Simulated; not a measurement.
# IrSe, CAM-B3LYP: a self-consistent calculation at fixed positions

Program: an electronic-structure code (development build), plane waves with its own PAW datasets. The cell is a known structure type with other elements put in, at an estimated volume. It was generated, and needn't be a real material.

## Input

Lengths are in Å, energies in eV and positions fractional. Keys for the starting density, mixing and convergence are left out.

```yaml
crystal:
  lattice:
    - [0.0, 2.77259, 2.77259]
    - [2.77259, 0.0, 2.77259]
    - [2.77259, 2.77259, 0.0]
  atoms:
    - { symbol: Ir, position: [0.0, 0.0, 0.0], spin: 1.0 }
    - { symbol: Se, position: [0.5, 0.5, 0.5], spin: 0.0 }
kpoints:
  mp_grid: { grid: [6, 6, 6], shift: [0, 0, 0] }
magnetization:
  spin_polarized: true
scf:
  occupations: { method: fermi_dirac }
hamiltonian:
  pseudopotentials: { kind: paw }
  xc: cam_b3lyp
basis:
  ecutwfc: 420
```

## Result

- Free energy: -17444.9071 eV per cell, -8722.4536 eV per atom (its zero depends on the PAW datasets)
- Energy extrapolated to zero smearing: -17444.9033 eV per cell
- Valence electrons: 33
- k-points at the start of the run: 16
- Spin: collinear
- Total spin moment of the cell: about 1.0 μB

Electrons near each atom are the smooth valence density's integral over a sphere (radii in Å: Ir 1.40, Se 1.40). The spheres may overlap, only waves up to 11 Å⁻¹ are summed, and the values aren't ionic charges. The spin moments are the program's own, from other spheres that don't overlap.

| Atom | Electrons | Spin moment, μB |
|---|---|---|
| Ir 1 | 15.55 | 1.00 |
| Se 2 | 14.97 | -0.13 |

Long-wave Fourier components of the smooth valence density, as its integral over the cell times exp(-iG·r), in electrons:

| h k l | d, Å | Re | Im |
|---|---|---|---|
| 0 0 1 | 3.201 | -0.72 | 0.00 |
| 0 1 0 | 3.201 | -0.72 | 0.00 |
| 1 0 0 | 3.201 | -0.72 | 0.00 |
| 1 1 1 | 3.201 | -0.72 | 0.00 |
| 0 1 1 | 2.773 | 19.4 | 0.00 |
| 1 0 1 | 2.773 | 19.4 | 0.00 |
| 1 1 0 | 2.773 | 19.4 | 0.00 |
| 0 1 -1 | 1.960 | 13.2 | 0.00 |
| 1 0 -1 | 1.960 | 13.2 | 0.00 |
| 1 1 2 | 1.960 | 13.2 | 0.00 |
| 1 -1 0 | 1.960 | 13.2 | 0.00 |
| 1 2 1 | 1.960 | 13.2 | 0.00 |
| 2 1 1 | 1.960 | 13.2 | 0.00 |
| 0 1 2 | 1.672 | -2.50 | 0.00 |

A later search on this cell and these settings reached a state 12 meV per atom lower, so the state above isn't the ground state.
